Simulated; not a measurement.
# Si4Nb4Ir3, PBE: a self-consistent calculation at fixed positions

Program: an electronic-structure code (development build), plane waves with its own PAW datasets. The cell is a crystal's, with a point defect. It was generated, and needn't be a real material.

## Input

Lengths are in Å, energies in eV and positions fractional. Keys for the starting density, mixing and convergence are left out.

```yaml
crystal:
  lattice:
    - [6.550797, 0.004533, 0.031173]
    - [0.002683, 3.850552, 0.005637]
    - [0.035374, 0.01081, 7.425916]
  atoms:
    - { symbol: Si, position: [0.715353, 0.228555, 0.366831] }
    - { symbol: Si, position: [0.767329, 0.815928, 0.899209] }
    - { symbol: Si, position: [0.208036, 0.239039, 0.137473] }
    - { symbol: Si, position: [0.251056, 0.753353, 0.641422] }
    - { symbol: Nb, position: [0.993619, 0.220716, 0.679239] }
    - { symbol: Nb, position: [0.502616, 0.688925, 0.167983] }
    - { symbol: Nb, position: [0.467783, 0.246677, 0.820303] }
    - { symbol: Nb, position: [0.01884, 0.775871, 0.318413] }
    - { symbol: Ir, position: [0.334327, 0.267136, 0.425968] }
    - { symbol: Ir, position: [0.148053, 0.77909, 0.949807] }
    - { symbol: Ir, position: [0.62419, 0.761912, 0.558461] }
kpoints:
  mp_grid: { grid: [3, 5, 3], shift: [0.5, 0.5, 0.0] }
magnetization:
  spin_polarized: false
scf:
  occupations: { method: fermi_dirac }
  lower_state_search: "off"
hamiltonian:
  pseudopotentials: { kind: paw }
  xc: pbe
basis:
  ecutwfc: 420
```

## Result

- Free energy: -56563.9015 eV per cell, -5142.1729 eV per atom (its zero depends on the PAW datasets)
- Energy extrapolated to zero smearing: -56563.7915 eV per cell
- Valence electrons: 119
- k-points at the start of the run: 23
- Spin: not polarised

Electrons near each atom are the smooth valence density's integral over a sphere (radii in Å: Si 1.40, Nb 1.40, Ir 1.40). The spheres may overlap, only waves up to 11 Å⁻¹ are summed, and the values aren't ionic charges.

| Atom | Electrons |
|---|---|
| Si 1 | 3.71 |
| Si 2 | 3.40 |
| Si 3 | 4.15 |
| Si 4 | 4.06 |
| Nb 5 | 11.24 |
| Nb 6 | 11.28 |
| Nb 7 | 11.21 |
| Nb 8 | 11.24 |
| Ir 9 | 16.24 |
| Ir 10 | 16.28 |
| Ir 11 | 16.09 |

Long-wave Fourier components of the smooth valence density, as its integral over the cell times exp(-iG·r), in electrons:

| h k l | d, Å | Re | Im |
|---|---|---|---|
| 0 0 1 | 7.426 | -12.2 | 3.27 |
| 1 0 0 | 6.551 | -8.71 | -17.4 |
| 1 0 1 | 4.936 | 2.30 | -6.93 |
| 1 0 -1 | 4.889 | 11.2 | -11.0 |
| 0 1 0 | 3.850 | 2.98 | 11.2 |
| 0 0 2 | 3.713 | 5.17 | 7.60 |
| 0 1 1 | 3.422 | 10.4 | 14.9 |
| 0 1 -1 | 3.414 | -10.2 | 5.88 |
| 1 1 0 | 3.321 | -2.12 | 5.02 |
| 1 -1 0 | 3.317 | 15.2 | -4.11 |
| 2 0 0 | 3.275 | 15.3 | -11.2 |
| 1 0 2 | 3.243 | 9.84 | -0.19 |
| 1 0 -2 | 3.217 | -19.2 | -9.29 |
| 1 1 1 | 3.040 | 23.0 | 4.94 |

This state isn't known to be the ground state.
